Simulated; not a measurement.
# Hf2Si2Se2, PBE: a self-consistent calculation at fixed positions

Program: an electronic-structure code (development build), plane waves with its own PAW datasets. The cell is strained, with displaced atoms. It was generated, and needn't be a real material.

## Input

Lengths are in Å, energies in eV and positions fractional. Keys for the starting density, mixing and convergence are left out.

```yaml
crystal:
  lattice:
    - [3.632562, 0.009238, 0.01018]
    - [0.009238, 3.723531, 0.03794]
    - [0.023333, 0.086958, 8.226953]
  atoms:
    - { symbol: Hf, position: [0.032149, 0.502048, 0.26671] }
    - { symbol: Hf, position: [0.515469, 0.006408, 0.738332] }
    - { symbol: Si, position: [0.991999, 0.989188, 0.000819] }
    - { symbol: Si, position: [0.492251, 0.487446, 0.992628] }
    - { symbol: Se, position: [0.032421, 0.500266, 0.609787] }
    - { symbol: Se, position: [0.484857, 0.995228, 0.391607] }
kpoints:
  mp_grid: { grid: [5, 5, 3], shift: [0.0, 0.0, 0.5] }
magnetization:
  spin_polarized: false
scf:
  occupations: { method: gaussian, width: 0.0454 }
  lower_state_search: "off"
hamiltonian:
  pseudopotentials: { kind: paw }
  xc: pbe
basis:
  ecutwfc: 420
```

## Result

- Free energy: -43657.9862 eV per cell, -7276.3310 eV per atom (its zero depends on the PAW datasets)
- Energy extrapolated to zero smearing: -43657.9851 eV per cell
- Valence electrons: 92
- k-points at the start of the run: 38
- Spin: not polarised

Electrons near each atom are the smooth valence density's integral over a sphere (radii in Å: Hf 1.40, Si 1.40, Se 1.40). The spheres may overlap, only waves up to 11 Å⁻¹ are summed, and the values aren't ionic charges.

| Atom | Electrons |
|---|---|
| Hf 1 | 23.94 |
| Hf 2 | 23.96 |
| Si 3 | 3.46 |
| Si 4 | 3.46 |
| Se 5 | 15.21 |
| Se 6 | 15.22 |

Long-wave Fourier components of the smooth valence density, as its integral over the cell times exp(-iG·r), in electrons:

| h k l | d, Å | Re | Im |
|---|---|---|---|
| 0 0 1 | 8.226 | -20.8 | 0.32 |
| 0 0 2 | 4.113 | -31.2 | 1.41 |
| 0 1 0 | 3.723 | -0.01 | -0.17 |
| 1 0 0 | 3.632 | -0.52 | -5.64 |
| 0 1 1 | 3.418 | 1.76 | 22.1 |
| 0 1 -1 | 3.366 | -0.67 | -22.5 |
| 1 0 1 | 3.330 | -5.05 | -19.0 |
| 1 0 -1 | 3.316 | 4.34 | 24.8 |
| 0 1 2 | 2.789 | -0.41 | 15.0 |
| 0 0 3 | 2.742 | 19.5 | -0.43 |
| 0 1 -2 | 2.732 | 0.41 | -13.8 |
| 1 0 2 | 2.730 | 0.05 | -13.2 |
| 1 0 -2 | 2.715 | 0.41 | 15.2 |
| 1 1 0 | 2.606 | -49.0 | 6.46 |

This state isn't known to be the ground state.
